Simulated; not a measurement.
# HgO2Rb2, a composed functional: a self-consistent calculation at fixed positions

Program: an electronic-structure code (development build), plane waves with its own PAW datasets. The cell is a known structure type with other elements put in, at an estimated volume, with no exact symmetry. It was generated, and needn't be a real material.

## Input

Lengths are in Å, energies in eV and positions fractional. Keys for the starting density, mixing and convergence are left out.

```yaml
crystal:
  lattice:
    - [0.00996205, 4.0428317, 0.0347709]
    - [4.07820853, 0.00996205, -0.02511131]
    - [2.08727922, 1.96658827, -7.11519461]
  atoms:
    - { symbol: Hg, position: [0.056605, 0.01248, 0.98586] }
    - { symbol: O, position: [0.197383, 0.095134, 0.721206] }
    - { symbol: O, position: [0.771321, 0.85873, 0.270673] }
    - { symbol: Rb, position: [0.306019, 0.314627, 0.363422] }
    - { symbol: Rb, position: [0.697568, 0.639886, 0.674885] }
kpoints:
  mp_grid: { grid: [5, 5, 3], shift: [0.0, 0.5, 0.5] }
magnetization:
  spin_polarized: false
scf:
  occupations: { method: fermi_dirac }
  lower_state_search: "off"
hamiltonian:
  pseudopotentials: { kind: paw }
  xc: { exchange: rpbe, correlation: lyp }
basis:
  ecutwfc: 420
```

## Result

- Free energy: -21500.4913 eV per cell, -4300.0983 eV per atom (its zero depends on the PAW datasets)
- Energy extrapolated to zero smearing: -21500.4913 eV per cell
- Valence electrons: 50
- k-points at the start of the run: 38
- Spin: not polarised

Electrons near each atom are the smooth valence density's integral over a sphere (radii in Å: Hg 1.40, O 0.95, Rb 1.40). The spheres may overlap, only waves up to 11 Å⁻¹ are summed, and the values aren't ionic charges.

| Atom | Electrons |
|---|---|
| Hg 1 | 18.84 |
| O 2 | 5.67 |
| O 3 | 5.53 |
| Rb 4 | 7.52 |
| Rb 5 | 7.51 |

Long-wave Fourier components of the smooth valence density, as the integral over the cell of the density times exp(-iG·r), in electrons:

| h k l | d, Å | Re | Im |
|---|---|---|---|
| 0 0 1 | 7.119 | 7.80 | 2.49 |
| 0 1 1 | 3.933 | 16.1 | 1.04 |
| 0 1 0 | 3.908 | 16.8 | -0.90 |
| 1 0 0 | 3.906 | 12.7 | -4.90 |
| 1 0 1 | 3.871 | 17.4 | -1.86 |
| 0 0 2 | 3.559 | 0.38 | 2.89 |
| 0 1 2 | 3.112 | 13.1 | -1.26 |
| 1 0 -1 | 3.104 | 10.7 | -5.26 |
| 0 1 -1 | 3.074 | 13.7 | -0.72 |
| 1 0 2 | 3.052 | 16.0 | -5.06 |
| 1 1 1 | 2.878 | 27.1 | -1.81 |
| 1 -1 0 | 2.864 | 26.3 | -4.81 |
| 1 -1 -1 | 2.676 | -0.35 | -3.46 |
| 1 1 0 | 2.672 | 1.71 | -6.30 |

This state isn't known to be the ground state.
